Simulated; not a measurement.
# Sr6Fe2F2O6ZnS2, a composed functional: a self-consistent calculation at fixed positions

Program: an electronic-structure code (development build), plane waves with its own PAW datasets. The cell is a stack of two films. It was generated, and needn't be a real material.

## Input

Lengths are in Å, energies in eV and positions fractional. Keys for the starting density, mixing and convergence are left out.

```yaml
crystal:
  lattice:
    - [4.047428, -0.030273, 0.078565]
    - [-0.030273, 4.087879, 0.063007]
    - [0.404678, 0.324541, 21.364656]
  atoms:
    - { symbol: Sr, position: [0.401458, 0.128444, 0.554656] }
    - { symbol: Sr, position: [0.921655, 0.604074, 0.414036] }
    - { symbol: Sr, position: [0.414408, 0.148292, 0.124567] }
    - { symbol: Sr, position: [0.916389, 0.62479, 0.251744] }
    - { symbol: Fe, position: [0.905626, 0.627403, 0.055165], spin: 4.0 }
    - { symbol: Fe, position: [0.4176, 0.1233, 0.326693], spin: -4.0 }
    - { symbol: F, position: [0.87244, 0.63904, 0.528868] }
    - { symbol: F, position: [0.415517, 0.12134, 0.442163] }
    - { symbol: O, position: [0.410752, 0.605364, 0.049838] }
    - { symbol: O, position: [0.921869, 0.123704, 0.037466] }
    - { symbol: O, position: [0.898128, 0.106829, 0.340619] }
    - { symbol: O, position: [0.407086, 0.646201, 0.337729] }
    - { symbol: O, position: [0.890354, 0.65765, 0.144144] }
    - { symbol: O, position: [0.365907, 0.115647, 0.237531] }
    - { symbol: Sr, position: [0.242198, 0.479479, 0.784551] }
    - { symbol: Sr, position: [0.739108, 0.968354, 0.9152] }
    - { symbol: Zn, position: [0.737501, 0.950265, 0.673252] }
    - { symbol: S, position: [0.234066, 0.42727, 0.926061] }
    - { symbol: S, position: [0.699463, 0.976215, 0.775963] }
kpoints:
  mp_grid: { grid: [5, 5, 1], shift: [0.0, 0.5, 0.0] }
magnetization:
  spin_polarized: true
scf:
  occupations: { method: fermi_dirac }
hamiltonian:
  pseudopotentials: { kind: paw }
  xc:
    exchange: { pbe: { weight: 1.0, kappa: 0.476, mu: 0.2735 } }
    correlation: { pbe: { weight: 1.0, beta: 0.0767 } }
basis:
  ecutwfc: 420
```

## Result

- Free energy: -40527.5480 eV per cell, -2133.0288 eV per atom (its zero depends on the PAW datasets)
- Energy extrapolated to zero smearing: -40527.4802 eV per cell
- Valence electrons: 166
- k-points at the start of the run: 13
- Spin: collinear
- Total spin moment of the cell: about -0.2 μB

Electrons near each atom are the smooth valence density's integral over a sphere (radii in Å: Sr 1.40, Fe 1.40, F 0.96, O 0.95, Zn 1.40, S 1.32). The spheres may overlap, only waves up to 11 Å⁻¹ are summed, and the values aren't ionic charges. The spin moments are the program's own, from other spheres that don't overlap.

| Atom | Electrons | Spin moment, μB |
|---|---|---|
| Sr 1 | 7.98 | 0.00 |
| Sr 2 | 8.06 | 0.00 |
| Sr 3 | 8.10 | 0.00 |
| Sr 4 | 8.10 | 0.01 |
| Fe 5 | 15.71 | 3.13 |
| Fe 6 | 15.81 | -3.33 |
| F 7 | 6.66 | 0.00 |
| F 8 | 6.67 | -0.02 |
| O 9 | 5.57 | 0.20 |
| O 10 | 5.54 | 0.21 |
| O 11 | 5.65 | -0.16 |
| O 12 | 5.65 | -0.15 |
| O 13 | 5.61 | 0.24 |
| O 14 | 5.60 | -0.29 |
| Sr 15 | 8.12 | 0.00 |
| Sr 16 | 8.11 | 0.00 |
| Zn 17 | 11.23 | 0.00 |
| S 18 | 5.34 | 0.01 |
| S 19 | 5.53 | 0.00 |

Long-wave Fourier components of the smooth valence density, as its integral over the cell times exp(-iG·r), in electrons:

| h k l | d, Å | Re | Im |
|---|---|---|---|
| 0 0 1 | 21.345 | 4.09 | -29.6 |
| 0 0 2 | 10.672 | 2.08 | 4.83 |
| 0 0 3 | 7.115 | 20.9 | -17.6 |
| 0 0 4 | 5.336 | -1.76 | -28.1 |
| 0 0 5 | 4.269 | -18.2 | 1.74 |
| 0 1 0 | 4.086 | 10.6 | 3.00 |
| 1 0 0 | 4.045 | -2.26 | 10.2 |
| 0 1 1 | 4.036 | -19.5 | 12.8 |
| 1 0 1 | 4.003 | 4.18 | 6.55 |
| 0 1 -1 | 3.990 | -10.9 | 5.13 |
| 1 0 -1 | 3.946 | 25.0 | 2.46 |
| 0 1 2 | 3.856 | -0.26 | 10.7 |
| 1 0 2 | 3.832 | 26.6 | -3.62 |
| 0 1 -2 | 3.777 | -25.5 | 2.40 |

This state isn't known to be the ground state.
